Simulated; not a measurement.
# BaDy2CoO5, a composed functional: a self-consistent calculation at fixed positions

Program: an electronic-structure code (development build), plane waves with its own PAW datasets. The cell is strained, with displaced atoms. It was generated, and needn't be a real material.

## Input

Lengths are in Å, energies in eV and positions fractional. Keys for the starting density, mixing and convergence are left out.

```yaml
crystal:
  lattice:
    - [-0.018814, 5.861698, -0.01453]
    - [3.524092, -0.012185, -0.003827]
    - [1.758507, 2.939183, -5.506519]
  atoms:
    - { symbol: Ba, position: [0.002913, 0.004524, 0.001189] }
    - { symbol: Dy, position: [0.698626, 0.208132, 0.595074] }
    - { symbol: Dy, position: [0.298987, 0.792595, 0.403764] }
    - { symbol: Co, position: [0.495149, 0.507481, 0.002632] }
    - { symbol: O, position: [0.496383, 0.999443, 0.005235] }
    - { symbol: O, position: [0.107006, 0.357348, 0.297357] }
    - { symbol: O, position: [0.587263, 0.343786, 0.302834] }
    - { symbol: O, position: [0.888842, 0.648525, 0.700227] }
    - { symbol: O, position: [0.40677, 0.642957, 0.698855] }
kpoints:
  mp_grid: { grid: [4, 5, 4], shift: [0.5, 0.0, 0.0] }
magnetization:
  spin_polarized: false
scf:
  occupations: { method: fermi_dirac }
  lower_state_search: "off"
hamiltonian:
  pseudopotentials: { kind: paw }
  xc:
    exchange: { pbe: { weight: 1.0, kappa: 1.034, mu: 0.2123 } }
    correlation: pbesol
basis:
  ecutwfc: 420
```

## Result

- Free energy: -35161.9919 eV per cell, -3906.8880 eV per atom (its zero depends on the PAW datasets)
- Energy extrapolated to zero smearing: -35161.2617 eV per cell
- Valence electrons: 97
- k-points at the start of the run: 40
- Spin: not polarised

Electrons near each atom are the smooth valence density's integral over a sphere (radii in Å: Ba 1.40, Dy 1.40, Co 1.39, O 0.95). The spheres may overlap, only waves up to 11 Å⁻¹ are summed, and the values aren't ionic charges.

| Atom | Electrons |
|---|---|
| Ba 1 | 7.44 |
| Dy 2 | 18.23 |
| Dy 3 | 18.26 |
| Co 4 | 17.77 |
| O 5 | 5.91 |
| O 6 | 5.69 |
| O 7 | 5.70 |
| O 8 | 5.68 |
| O 9 | 5.70 |

Long-wave Fourier components of the smooth valence density, as the integral over the cell of the density times exp(-iG·r), in electrons:

| h k l | d, Å | Re | Im |
|---|---|---|---|
| 0 0 1 | 5.497 | -7.14 | -0.59 |
| 1 0 1 | 5.183 | -24.0 | -0.50 |
| 1 0 0 | 5.161 | -25.0 | -0.85 |
| 0 1 1 | 3.358 | -6.34 | 0.41 |
| 0 1 0 | 3.354 | -8.69 | 0.38 |
| 1 0 2 | 3.115 | 7.23 | 0.36 |
| 1 0 -1 | 3.100 | 8.25 | -0.85 |
| 1 -1 0 | 3.029 | -13.3 | 0.67 |
| 1 1 1 | 3.011 | -13.0 | -0.78 |
| 2 0 1 | 2.931 | 27.2 | 0.34 |
| 0 0 2 | 2.749 | 13.9 | -0.69 |
| 1 -1 1 | 2.654 | 29.8 | 1.58 |
| 1 -1 -1 | 2.652 | 28.3 | 0.72 |
| 1 1 2 | 2.646 | 28.7 | -0.67 |

This state isn't known to be the ground state. Spin polarisation was switched off, and a magnetic state may lie much lower.
